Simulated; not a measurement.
# TaCoHg2, PBE with spin-orbit coupling: a self-consistent calculation at fixed positions

Program: an electronic-structure code (development build), plane waves with its own PAW datasets. The cell is a known structure type with other elements put in, then strained and with its atoms displaced. It was generated, and needn't be a real material.

## Input

Lengths are in Å, energies in eV and positions fractional. Keys for the starting density, mixing and convergence are left out.

```yaml
crystal:
  lattice:
    - [3.893274, -0.009789, 0.004659]
    - [-1.955114, 3.370812, -0.003698]
    - [0.014288, -2.24687, 7.204837]
  atoms:
    - { symbol: Ta, position: [0.559086, 0.025457, 0.520389] }
    - { symbol: Co, position: [0.948531, 0.999869, 0.005629] }
    - { symbol: Hg, position: [0.120347, 0.259748, 0.349688] }
    - { symbol: Hg, position: [0.895853, 0.764017, 0.654214] }
kpoints:
  mp_grid: { grid: [5, 6, 3], shift: [0.0, 0.5, 0.0] }
magnetization:
  noncollinear: true
  spin_orbit: true
scf:
  occupations: { method: fermi_dirac }
hamiltonian:
  pseudopotentials: { kind: paw_fr }
  xc: pbe
basis:
  ecutwfc: 420
```

## Result

- Free energy: -42780.0306 eV per cell, -10695.0077 eV per atom (its zero depends on the PAW datasets)
- Energy extrapolated to zero smearing: -42779.8756 eV per cell
- Valence electrons: 70
- k-points at the start of the run: 45
- Spin: spinor wavefunctions, with every site's spin moment under 0.01 μB

Electrons near each atom are the smooth valence density's integral over a sphere (radii in Å: Ta 1.40, Co 1.39, Hg 1.40). The spheres may overlap, only waves up to 11 Å⁻¹ are summed, and the values aren't ionic charges.

| Atom | Electrons |
|---|---|
| Ta 1 | 11.79 |
| Co 2 | 16.04 |
| Hg 3 | 19.04 |
| Hg 4 | 19.21 |

Long-wave Fourier components of the smooth valence density, as its integral over the cell times exp(-iG·r), in electrons:

| h k l | d, Å | Re | Im |
|---|---|---|---|
| 0 0 1 | 7.204 | -16.2 | 1.13 |
| 0 0 2 | 3.602 | 11.7 | -2.73 |
| 1 -1 0 | 3.336 | 23.1 | 6.20 |
| 0 1 -1 | 3.326 | 27.6 | -0.63 |
| 1 0 0 | 3.324 | 26.2 | 5.82 |
| 1 -1 1 | 3.226 | 25.3 | 1.35 |
| 0 1 0 | 3.213 | 20.2 | -1.15 |
| 1 0 -1 | 3.209 | 21.3 | 2.73 |
| 1 -1 -1 | 2.861 | -6.06 | 2.87 |
| 0 1 -2 | 2.858 | -4.16 | 2.59 |
| 1 0 1 | 2.857 | -5.87 | 1.93 |
| 1 -1 2 | 2.665 | -14.3 | 5.45 |
| 0 1 1 | 2.655 | -11.8 | 2.75 |
| 1 0 -2 | 2.652 | -13.9 | 5.62 |

A later search on this cell and these settings reached a state 138 meV per atom lower, so the state above isn't the ground state.
